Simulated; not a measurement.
# YbGe2Al2, PBE: a self-consistent calculation at fixed positions

Program: an electronic-structure code (development build), plane waves with its own PAW datasets. The cell is a slab in vacuum. It was generated, and needn't be a real material.

## Input

Lengths are in Å, energies in eV and positions fractional. Keys for the starting density, mixing and convergence are left out.

```yaml
crystal:
  lattice:
    - [4.341864, 0.0, 0.0]
    - [2.104628, -3.712334, 0.0]
    - [0.0, 0.0, 15.457789]
  atoms:
    - { symbol: Yb, position: [0.033108, 0.976098, 0.414994] }
    - { symbol: Ge, position: [0.309709, 0.316963, 0.271828] }
    - { symbol: Ge, position: [0.632398, 0.686506, 0.059476] }
    - { symbol: Al, position: [0.312134, 0.299641, 0.109824] }
    - { symbol: Al, position: [0.587531, 0.749419, 0.243998] }
kpoints:
  mp_grid: { grid: [5, 5, 1], shift: [0.5, 0.0, 0.0] }
magnetization:
  spin_polarized: false
scf:
  occupations: { method: fermi_dirac }
  lower_state_search: "off"
hamiltonian:
  pseudopotentials: { kind: paw }
  xc: pbe
basis:
  ecutwfc: 420
```

## Result

- Free energy: -23458.3611 eV per cell, -4691.6722 eV per atom (its zero depends on the PAW datasets)
- Energy extrapolated to zero smearing: -23458.2884 eV per cell
- Valence electrons: 58
- k-points at the start of the run: 13
- Spin: not polarised

Electrons near each atom are the smooth valence density's integral over a sphere (radii in Å: Yb 1.40, Ge 1.40, Al 1.40). The spheres may overlap, only waves up to 11 Å⁻¹ are summed, and the values aren't ionic charges.

| Atom | Electrons |
|---|---|
| Yb 1 | 21.91 |
| Ge 2 | 13.20 |
| Ge 3 | 12.83 |
| Al 4 | 2.05 |
| Al 5 | 2.18 |

Long-wave Fourier components of the smooth valence density, as its integral over the cell times exp(-iG·r), in electrons:

| h k l | d, Å | Re | Im |
|---|---|---|---|
| 0 0 1 | 15.458 | -6.96 | -35.3 |
| 0 0 2 | 7.729 | 5.76 | 11.7 |
| 0 0 3 | 5.153 | 9.90 | -20.1 |
| 0 0 4 | 3.864 | 0.10 | -1.25 |
| 1 0 0 | 3.777 | 5.40 | -6.37 |
| 1 1 0 | 3.719 | 4.85 | -3.30 |
| 0 1 0 | 3.712 | 9.16 | 2.79 |
| 1 0 1 | 3.669 | -30.8 | 9.89 |
| 1 0 -1 | 3.669 | -12.7 | 12.8 |
| 1 1 1 | 3.616 | -16.0 | -7.95 |
| 1 1 -1 | 3.616 | -22.2 | -9.52 |
| 0 1 1 | 3.610 | -23.1 | 4.39 |
| 0 1 -1 | 3.610 | -14.4 | 10.6 |
| 1 0 2 | 3.393 | 17.8 | 31.8 |

This state isn't known to be the ground state.
